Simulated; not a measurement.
# Al, PBE: a self-consistent calculation at fixed positions

Program: an electronic-structure code (development build), plane waves with its own PAW datasets. The system is an isolated atom, molecule or cluster in a periodic box.

## Input

Lengths are in Å, energies in eV and positions fractional. Keys for the starting density, mixing and convergence are left out.

```yaml
crystal:
  lattice:
    - [6.806884, 0.0, 0.0]
    - [0.0, 8.787173, 0.0]
    - [0.0, 0.0, 7.786556]
  atoms:
    - { symbol: Al, position: [0.689496, 0.570755, 0.655987] }
kpoints:
  mp_grid: { grid: [1, 1, 1], shift: [0.0, 0.0, 0.0] }
magnetization:
  spin_polarized: false
scf:
  occupations: { method: fermi_dirac }
  lower_state_search: "off"
hamiltonian:
  pseudopotentials: { kind: paw }
  xc: pbe
basis:
  ecutwfc: 420
```

## Result

- Free energy: -534.0023 eV per cell, -534.0023 eV per atom (its zero depends on the PAW datasets)
- Energy extrapolated to zero smearing: -533.8737 eV per cell
- Valence electrons: 3
- k-points at the start of the run: 1
- Spin: not polarised

Electrons near each atom are the smooth valence density's integral over a sphere (radii in Å: Al 1.40). The spheres may overlap, only waves up to 11 Å⁻¹ are summed, and the values aren't ionic charges.

| Atom | Electrons |
|---|---|
| Al 1 | 1.53 |

Long-wave Fourier components of the smooth valence density, as its integral over the cell times exp(-iG·r), in electrons:

| h k l | d, Å | Re | Im |
|---|---|---|---|
| 0 1 0 | 8.787 | -2.12 | 1.01 |
| 0 0 1 | 7.787 | -1.25 | 1.87 |
| 1 0 0 | 6.807 | -0.79 | 1.98 |
| 0 1 1 | 5.828 | 0.26 | -1.76 |
| 0 1 -1 | 5.828 | 1.53 | 0.91 |
| 1 1 0 | 5.381 | -0.11 | -1.69 |
| 1 -1 0 | 5.381 | 1.25 | -1.15 |
| 1 0 1 | 5.125 | -0.92 | -1.34 |
| 1 0 -1 | 5.125 | 1.59 | -0.34 |
| 1 1 1 | 4.427 | 1.12 | 0.65 |
| 1 1 -1 | 4.427 | -1.03 | 0.79 |
| 1 -1 1 | 4.427 | 0.20 | 1.28 |
| 1 -1 -1 | 4.427 | -1.26 | -0.30 |
| 0 2 0 | 4.394 | 0.72 | -0.89 |

This state isn't known to be the ground state.
